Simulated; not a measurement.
# Ag2O4Fe2, r2SCAN +U: a self-consistent calculation at fixed positions

Program: an electronic-structure code (development build), plane waves with its own PAW datasets. The cell matches entry 4331398 of the Crystallography Open Database, at 0.980 times its volume per atom.

## Input

Lengths are in Å, energies in eV and positions fractional. Keys for the starting density, mixing and convergence are left out.

```yaml
crystal:
  lattice:
    - [1.50921312, -0.87135195, 12.30903312]
    - [-1.50921312, 0.87134201, 6.15451656]
    - [1.50921312, 2.61403598, 0.0]
  atoms:
    - { symbol: Ag, position: [0.0, 0.0, 0.0] }
    - { symbol: Ag, position: [0.5, 0.0, 0.5] }
    - { symbol: O, position: [0.1112, 0.1112, 0.0] }
    - { symbol: O, position: [0.6112, 0.1112, 0.5] }
    - { symbol: O, position: [0.3888, 0.8888, 0.5] }
    - { symbol: O, position: [0.8888, 0.8888, 0.0] }
    - { symbol: Fe, position: [0.0, 0.5, 0.5], spin: -2.0 }
    - { symbol: Fe, position: [0.5, 0.5, 0.0], spin: 2.0 }
kpoints:
  mp_grid: { grid: [4, 7, 6], shift: [0.0, 0.5, 0.5] }
magnetization:
  spin_polarized: true
scf:
  occupations: { method: fermi_dirac, width: 0.0404 }
  lower_state_search: "off"
hamiltonian:
  pseudopotentials: { kind: paw }
  xc: r2scan
  hubbard:
    projectors: all-electron-ortho-atomic
    sites: [{ species: Fe, l: d, u: 3.17, j: 0.62 }]
basis:
  ecutwfc: 500
```

## Result

- Free energy: -26450.7431 eV per cell, -3306.3429 eV per atom (its zero depends on the PAW datasets)
- Valence electrons: 94
- Spin: collinear
- Total spin moment of the cell: about 0.0 μB

Electrons near each atom are the smooth valence density's integral over a sphere (radii in Å: Ag 1.40, O 0.95, Fe 1.40). The spheres may overlap, only waves up to 11 Å⁻¹ are summed, and the values aren't ionic charges. The spin moments are the program's own, from other spheres that don't overlap.

| Atom | Electrons | Spin moment, μB |
|---|---|---|
| Ag 1 | 18.19 | 0.00 |
| Ag 2 | 18.19 | 0.00 |
| O 3 | 5.77 | -0.09 |
| O 4 | 5.77 | 0.09 |
| O 5 | 5.77 | 0.09 |
| O 6 | 5.77 | -0.09 |
| Fe 7 | 15.77 | -3.99 |
| Fe 8 | 15.77 | 3.99 |

Long-wave Fourier components of the smooth valence density, as its integral over the cell times exp(-iG·r), in electrons:

| h k l | d, Å | Re | Im |
|---|---|---|---|
| 2 1 0 | 6.154 | -5.98 | 0.00 |
| 4 2 0 | 3.077 | 39.3 | 0.00 |
| 1 0 1 | 2.588 | 14.3 | 0.00 |
| 1 0 -1 | 2.588 | 14.3 | 0.00 |
| 0 1 0 | 2.588 | 14.3 | 0.00 |
| 1 1 1 | 2.515 | 44.5 | 0.00 |
| 1 1 -1 | 2.515 | 44.5 | 0.00 |
| 2 0 0 | 2.515 | 44.5 | 0.00 |
| 3 1 1 | 2.275 | 24.9 | 0.00 |
| 3 1 -1 | 2.275 | 24.9 | 0.00 |
| 2 2 0 | 2.275 | 24.9 | 0.00 |
| 3 2 1 | 2.134 | -11.8 | 0.00 |
| 3 2 -1 | 2.134 | -11.8 | 0.00 |
| 4 1 0 | 2.134 | -11.8 | 0.00 |

This state isn't known to be the ground state.
